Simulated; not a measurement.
# Zr2N2Br2, a composed functional: a self-consistent calculation at fixed positions

Program: an electronic-structure code (development build), plane waves with its own PAW datasets. The cell matches entry 1537487 of the Crystallography Open Database, at 1.010 times its volume per atom.

## Input

Lengths are in Å, energies in eV and positions fractional. Keys for the starting density, mixing and convergence are left out.

```yaml
crystal:
  lattice:
    - [4.12986881, 0.0, 0.0]
    - [0.0, 3.59306614, 0.0]
    - [0.0, 0.0, 8.73031792]
  atoms:
    - { symbol: Zr, position: [0.0, 0.5, 0.095] }
    - { symbol: Zr, position: [0.5, 0.0, 0.905] }
    - { symbol: "N", position: [0.0, 0.0, 0.965] }
    - { symbol: "N", position: [0.5, 0.5, 0.035] }
    - { symbol: Br, position: [0.0, 0.0, 0.35] }
    - { symbol: Br, position: [0.5, 0.5, 0.65] }
kpoints:
  mp_grid: { grid: [3, 3, 1], shift: [0, 0, 0] }
magnetization:
  spin_polarized: false
scf:
  occupations: { method: fermi_dirac }
hamiltonian:
  pseudopotentials: { kind: paw }
  xc: { preset: r2scan0, exx: 0.183 }
basis:
  ecutwfc: 500
```

## Result

The hybrid ran on the mesh above. Its free energy and density were then corrected to a 4×5×2 mesh, by adding the change that an r2SCAN run showed between the two meshes.

- Free energy: -14754.4968 eV per cell, -2459.0828 eV per atom (its zero depends on the PAW datasets)
- Valence electrons: 48
- k-points at the start of the run: 4
- Spin: not polarised

Electrons near each atom are the smooth valence density's integral over a sphere (radii in Å: Zr 1.40, N 1.02, Br 1.40). The spheres may overlap, only waves up to 11 Å⁻¹ are summed, and the values aren't ionic charges.

| Atom | Electrons |
|---|---|
| Zr 1 | 10.22 |
| Zr 2 | 10.22 |
| N 3 | 5.12 |
| N 4 | 5.12 |
| Br 5 | 6.10 |
| Br 6 | 6.10 |

Long-wave Fourier components of the smooth valence density, as its integral over the cell times exp(-iG·r), in electrons:

| h k l | d, Å | Re | Im |
|---|---|---|---|
| 0 0 1 | 8.730 | 19.7 | 0.00 |
| 0 0 2 | 4.365 | 11.0 | 0.00 |
| 1 0 1 | 3.733 | 0.00 | -12.7 |
| 1 0 -1 | 3.733 | 0.00 | 12.7 |
| 0 1 1 | 3.323 | 0.00 | 3.27 |
| 0 1 -1 | 3.323 | 0.00 | -3.27 |
| 1 0 2 | 3.000 | 0.00 | -2.46 |
| 1 0 -2 | 3.000 | 0.00 | 2.46 |
| 0 0 3 | 2.910 | 8.48 | 0.00 |
| 0 1 2 | 2.774 | 0.00 | 17.3 |
| 0 1 -2 | 2.774 | 0.00 | -17.3 |
| 1 1 0 | 2.711 | 0.84 | 0.00 |
| 1 -1 0 | 2.711 | 0.84 | 0.00 |
| 1 1 1 | 2.589 | -4.32 | 0.00 |

This state isn't known to be the ground state.
